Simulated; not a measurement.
# TlSbS2, r2SCANh: a self-consistent calculation at fixed positions

Program: an electronic-structure code (development build), plane waves with its own PAW datasets. The cell is a known structure type with other elements put in, at an estimated volume. It was generated, and needn't be a real material.

## Input

Lengths are in Å, energies in eV and positions fractional. Keys for the starting density, mixing and convergence are left out.

```yaml
crystal:
  lattice:
    - [2.022817, 3.503618, 0.0]
    - [-2.022817, 3.503618, 0.0]
    - [0.0, -2.335745, 7.18681]
  atoms:
    - { symbol: Tl, position: [0.5, 0.5, 0.5] }
    - { symbol: Sb, position: [0.0, 0.0, 0.0] }
    - { symbol: S, position: [0.2624, 0.2624, 0.7872] }
    - { symbol: S, position: [0.7376, 0.7376, 0.2128] }
kpoints:
  mp_grid: { grid: [3, 3, 2], shift: [0, 0, 0] }
magnetization:
  spin_polarized: false
scf:
  occupations: { method: fermi_dirac }
hamiltonian:
  pseudopotentials: { kind: paw }
  xc: r2scanh
basis:
  ecutwfc: 500
```

## Result

The hybrid ran on the mesh above. Its free energy and density were then corrected to a 5×5×3 mesh, by adding the change that an r2SCAN run showed between the two meshes.

- Free energy: -19769.3667 eV per cell, -4942.3417 eV per atom (its zero depends on the PAW datasets)
- Valence electrons: 40
- k-points at the start of the run: 8
- Spin: not polarised

Electrons near each atom are the smooth valence density's integral over a sphere (radii in Å: Tl 1.40, Sb 1.40, S 1.32). The spheres may overlap, only waves up to 11 Å⁻¹ are summed, and the values aren't ionic charges.

| Atom | Electrons |
|---|---|
| Tl 1 | 11.19 |
| Sb 2 | 12.80 |
| S 3 | 5.26 |
| S 4 | 5.26 |

Long-wave Fourier components of the smooth valence density, as the integral over the cell of the density times exp(-iG·r), in electrons:

| h k l | d, Å | Re | Im |
|---|---|---|---|
| 0 0 1 | 7.187 | 4.33 | 0.00 |
| 0 0 2 | 3.593 | 12.0 | 0.00 |
| 0 1 0 | 3.458 | 1.28 | 0.00 |
| 1 1 -1 | 3.458 | 1.28 | 0.00 |
| 1 0 0 | 3.458 | 1.28 | 0.00 |
| 0 1 -1 | 3.332 | 11.0 | 0.00 |
| 1 1 0 | 3.332 | 11.0 | 0.00 |
| 1 0 -1 | 3.332 | 11.0 | 0.00 |
| 0 1 1 | 2.938 | 20.3 | 0.00 |
| 1 0 1 | 2.938 | 20.3 | 0.00 |
| 1 1 -2 | 2.938 | 20.3 | 0.00 |
| 0 1 -2 | 2.719 | 0.23 | 0.00 |
| 1 1 1 | 2.719 | 0.23 | 0.00 |
| 1 0 -2 | 2.719 | 0.23 | 0.00 |

This state isn't known to be the ground state.
